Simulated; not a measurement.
# Au6Ge2, a composed functional: a self-consistent calculation at fixed positions

Program: an electronic-structure code (development build), plane waves with its own PAW datasets. The cell is a known structure type with other elements put in, at an estimated volume. It was generated, and needn't be a real material.

## Input

Lengths are in Å, energies in eV and positions fractional. Keys for the starting density, mixing and convergence are left out.

```yaml
crystal:
  lattice:
    - [5.167168, 0.0, 0.0]
    - [0.0, 5.167168, 0.0]
    - [0.0, 0.0, 5.167168]
  atoms:
    - { symbol: Au, position: [0.25, 0.0, 0.5] }
    - { symbol: Au, position: [0.5, 0.75, 0.0] }
    - { symbol: Au, position: [0.75, 0.0, 0.5] }
    - { symbol: Au, position: [0.5, 0.25, 0.0] }
    - { symbol: Au, position: [0.0, 0.5, 0.75] }
    - { symbol: Au, position: [0.0, 0.5, 0.25] }
    - { symbol: Ge, position: [0.0, 0.0, 0.0] }
    - { symbol: Ge, position: [0.5, 0.5, 0.5] }
kpoints:
  mp_grid: { grid: [4, 4, 4], shift: [0.5, 0.5, 0.5] }
magnetization:
  spin_polarized: false
scf:
  occupations: { method: fermi_dirac }
  lower_state_search: "off"
hamiltonian:
  pseudopotentials: { kind: paw }
  xc: { exchange: pbe, correlation: none }
basis:
  ecutwfc: 420
```

## Result

- Free energy: -86603.0103 eV per cell, -10825.3763 eV per atom (its zero depends on the PAW datasets)
- Energy extrapolated to zero smearing: -86602.9668 eV per cell
- Valence electrons: 142
- k-points at the start of the run: 4
- Spin: not polarised

Electrons near each atom are the smooth valence density's integral over a sphere (radii in Å: Au 1.40, Ge 1.40). The spheres may overlap, only waves up to 11 Å⁻¹ are summed, and the values aren't ionic charges.

| Atom | Electrons |
|---|---|
| Au 1 | 17.95 |
| Au 2 | 17.95 |
| Au 3 | 17.95 |
| Au 4 | 17.95 |
| Au 5 | 17.95 |
| Au 6 | 17.95 |
| Ge 7 | 12.74 |
| Ge 8 | 12.74 |

Long-wave Fourier components of the smooth valence density, as its integral over the cell times exp(-iG·r), in electrons:

| h k l | d, Å | Re | Im |
|---|---|---|---|
| 0 1 1 | 3.654 | -5.88 | 0.00 |
| 0 1 -1 | 3.654 | -5.88 | 0.00 |
| 1 0 1 | 3.654 | -5.88 | 0.00 |
| 1 0 -1 | 3.654 | -5.88 | 0.00 |
| 1 1 0 | 3.654 | -5.88 | 0.00 |
| 1 -1 0 | 3.654 | -5.88 | 0.00 |
| 0 0 2 | 2.584 | 37.6 | 0.00 |
| 0 2 0 | 2.584 | 37.6 | 0.00 |
| 2 0 0 | 2.584 | 37.6 | 0.00 |
| 0 1 2 | 2.311 | 35.1 | 0.00 |
| 0 1 -2 | 2.311 | 35.1 | 0.00 |
| 0 2 1 | 2.311 | -35.1 | 0.00 |
| 0 2 -1 | 2.311 | -35.1 | 0.00 |
| 1 0 2 | 2.311 | -35.1 | 0.00 |

This state isn't known to be the ground state.
